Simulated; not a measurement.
# Cr6Ge2Be2, r2SCAN: a self-consistent calculation at fixed positions

Program: an electronic-structure code (development build), plane waves with its own PAW datasets. The cell is a known structure type with other elements put in, at an estimated volume. It was generated, and needn't be a real material.

## Input

Lengths are in Å, energies in eV and positions fractional. Keys for the starting density, mixing and convergence are left out.

```yaml
crystal:
  lattice:
    - [5.348617, 0.0, 0.0]
    - [0.0, 5.348617, 0.0]
    - [0.0, 0.0, 3.992307]
  atoms:
    - { symbol: Cr, position: [0.2041, 0.7041, 0.0655] }
    - { symbol: Cr, position: [0.7041, 0.7959, 0.9345] }
    - { symbol: Cr, position: [0.7959, 0.2959, 0.0655] }
    - { symbol: Cr, position: [0.2959, 0.2041, 0.9345] }
    - { symbol: Ge, position: [0.0, 0.5, 0.548] }
    - { symbol: Ge, position: [0.5, 0.0, 0.452] }
    - { symbol: Cr, position: [0.0, 0.0, 0.5] }
    - { symbol: Cr, position: [0.5, 0.5, 0.5] }
    - { symbol: Be, position: [0.0, 0.0, 0.0] }
    - { symbol: Be, position: [0.5, 0.5, 0.0] }
kpoints:
  mp_grid: { grid: [4, 4, 5], shift: [0.5, 0.5, 0.5] }
magnetization:
  spin_polarized: false
scf:
  occupations: { method: fermi_dirac, width: 0.109 }
  lower_state_search: "off"
hamiltonian:
  pseudopotentials: { kind: paw }
  xc: r2scan
basis:
  ecutwfc: 500
```

## Result

- Free energy: -29079.9205 eV per cell, -2907.9921 eV per atom (its zero depends on the PAW datasets)
- Energy extrapolated to zero smearing: -29079.7189 eV per cell
- Valence electrons: 116
- k-points at the start of the run: 9
- Spin: not polarised

Electrons near each atom are the smooth valence density's integral over a sphere (radii in Å: Cr 1.40, Ge 1.40, Be 1.31). The spheres may overlap, only waves up to 11 Å⁻¹ are summed, and the values aren't ionic charges.

| Atom | Electrons |
|---|---|
| Cr 1 | 13.95 |
| Cr 2 | 13.95 |
| Cr 3 | 13.95 |
| Cr 4 | 13.95 |
| Ge 5 | 13.30 |
| Ge 6 | 13.30 |
| Cr 7 | 13.89 |
| Cr 8 | 13.89 |
| Be 9 | 4.37 |
| Be 10 | 4.37 |

Long-wave Fourier components of the smooth valence density, as its integral over the cell times exp(-iG·r), in electrons:

| h k l | d, Å | Re | Im |
|---|---|---|---|
| 0 0 1 | 3.992 | -0.45 | 0.00 |
| 1 1 0 | 3.782 | -1.49 | 0.00 |
| 1 -1 0 | 3.782 | -1.49 | 0.00 |
| 0 1 1 | 3.199 | 0.00 | -1.42 |
| 0 1 -1 | 3.199 | 0.00 | 1.42 |
| 1 0 1 | 3.199 | 0.00 | 1.42 |
| 1 0 -1 | 3.199 | 0.00 | -1.42 |
| 1 1 1 | 2.746 | -1.43 | -13.1 |
| 1 1 -1 | 2.746 | -1.43 | 13.1 |
| 1 -1 1 | 2.746 | -1.43 | 13.1 |
| 1 -1 -1 | 2.746 | -1.43 | -13.1 |
| 0 2 0 | 2.674 | 7.58 | 0.00 |
| 2 0 0 | 2.674 | 7.58 | 0.00 |
| 1 2 0 | 2.392 | -16.4 | 0.00 |

This state isn't known to be the ground state.
